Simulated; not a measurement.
# Pt3Ga6Mg2Ti2O6, PBE: a self-consistent calculation at fixed positions

Program: an electronic-structure code (development build), plane waves with its own PAW datasets. The cell is a stack of two films. It was generated, and needn't be a real material.

## Input

Lengths are in Å, energies in eV and positions fractional. Keys for the starting density, mixing and convergence are left out.

```yaml
crystal:
  lattice:
    - [5.656661, -0.013593, -0.085413]
    - [-0.011024, 4.608915, -0.029926]
    - [-0.15226, -0.06578, 10.081445]
  atoms:
    - { symbol: Pt, position: [0.236207, 0.695256, 0.093267] }
    - { symbol: Pt, position: [0.730486, 0.198758, 0.290858] }
    - { symbol: Pt, position: [0.227907, 0.695585, 0.487216] }
    - { symbol: Ga, position: [0.496498, 0.187771, 0.099858] }
    - { symbol: Ga, position: [0.972738, 0.687775, 0.287385] }
    - { symbol: Ga, position: [0.488949, 0.183131, 0.487688] }
    - { symbol: Ga, position: [0.984509, 0.187434, 0.092027] }
    - { symbol: Ga, position: [0.497047, 0.700514, 0.289328] }
    - { symbol: Ga, position: [0.9899, 0.214196, 0.479343] }
    - { symbol: Mg, position: [0.358138, 0.542435, 0.859657] }
    - { symbol: Mg, position: [0.420702, 0.041597, 0.690459] }
    - { symbol: Ti, position: [0.895212, 0.542794, 0.700315] }
    - { symbol: Ti, position: [0.850805, 0.0493, 0.857118] }
    - { symbol: O, position: [0.124851, 0.848429, 0.778746] }
    - { symbol: O, position: [0.006111, 0.371133, 0.883784] }
    - { symbol: O, position: [0.261457, 0.402915, 0.647734] }
    - { symbol: O, position: [0.657547, 0.73485, 0.76899] }
    - { symbol: O, position: [0.762284, 0.215839, 0.668119] }
    - { symbol: O, position: [0.521563, 0.173663, 0.903096] }
kpoints:
  mp_grid: { grid: [3, 4, 2], shift: [0.0, 0.5, 0.0] }
magnetization:
  spin_polarized: false
scf:
  occupations: { method: fermi_dirac }
  lower_state_search: "off"
hamiltonian:
  pseudopotentials: { kind: paw }
  xc: pbe
basis:
  ecutwfc: 420
```

## Result

- Free energy: -72527.6478 eV per cell, -3817.2446 eV per atom (its zero depends on the PAW datasets)
- Energy extrapolated to zero smearing: -72527.5697 eV per cell
- Valence electrons: 212
- k-points at the start of the run: 12
- Spin: not polarised

Electrons near each atom are the smooth valence density's integral over a sphere (radii in Å: Pt 1.40, Ga 1.40, Mg 1.40, Ti 1.40, O 0.95). The spheres may overlap, only waves up to 11 Å⁻¹ are summed, and the values aren't ionic charges.

| Atom | Electrons |
|---|---|
| Pt 1 | 17.14 |
| Pt 2 | 17.41 |
| Pt 3 | 17.20 |
| Ga 4 | 12.34 |
| Ga 5 | 12.22 |
| Ga 6 | 12.23 |
| Ga 7 | 12.16 |
| Ga 8 | 12.21 |
| Ga 9 | 12.19 |
| Mg 10 | 9.51 |
| Mg 11 | 9.84 |
| Ti 12 | 12.46 |
| Ti 13 | 12.13 |
| O 14 | 5.74 |
| O 15 | 5.77 |
| O 16 | 5.70 |
| O 17 | 5.85 |
| O 18 | 5.83 |
| O 19 | 5.72 |

Long-wave Fourier components of the smooth valence density, as its integral over the cell times exp(-iG·r), in electrons:

| h k l | d, Å | Re | Im |
|---|---|---|---|
| 0 0 1 | 10.077 | -6.65 | -3.91 |
| 1 0 0 | 5.655 | 3.07 | -8.49 |
| 0 0 2 | 5.039 | -12.7 | 0.38 |
| 1 0 -1 | 4.996 | -2.37 | -2.81 |
| 1 0 1 | 4.869 | 3.44 | 3.07 |
| 0 1 0 | 4.609 | 0.75 | -14.2 |
| 0 1 -1 | 4.212 | -1.27 | -0.46 |
| 0 1 1 | 4.170 | 7.74 | -1.76 |
| 1 0 -2 | 3.820 | 19.1 | -35.2 |
| 1 0 2 | 3.707 | -15.1 | -31.7 |
| 1 -1 0 | 3.581 | -47.4 | 13.8 |
| 1 1 0 | 3.563 | 26.6 | 23.1 |
| 0 1 -2 | 3.423 | 13.4 | -20.2 |
| 1 1 -1 | 3.391 | 4.30 | 23.7 |

This state isn't known to be the ground state.
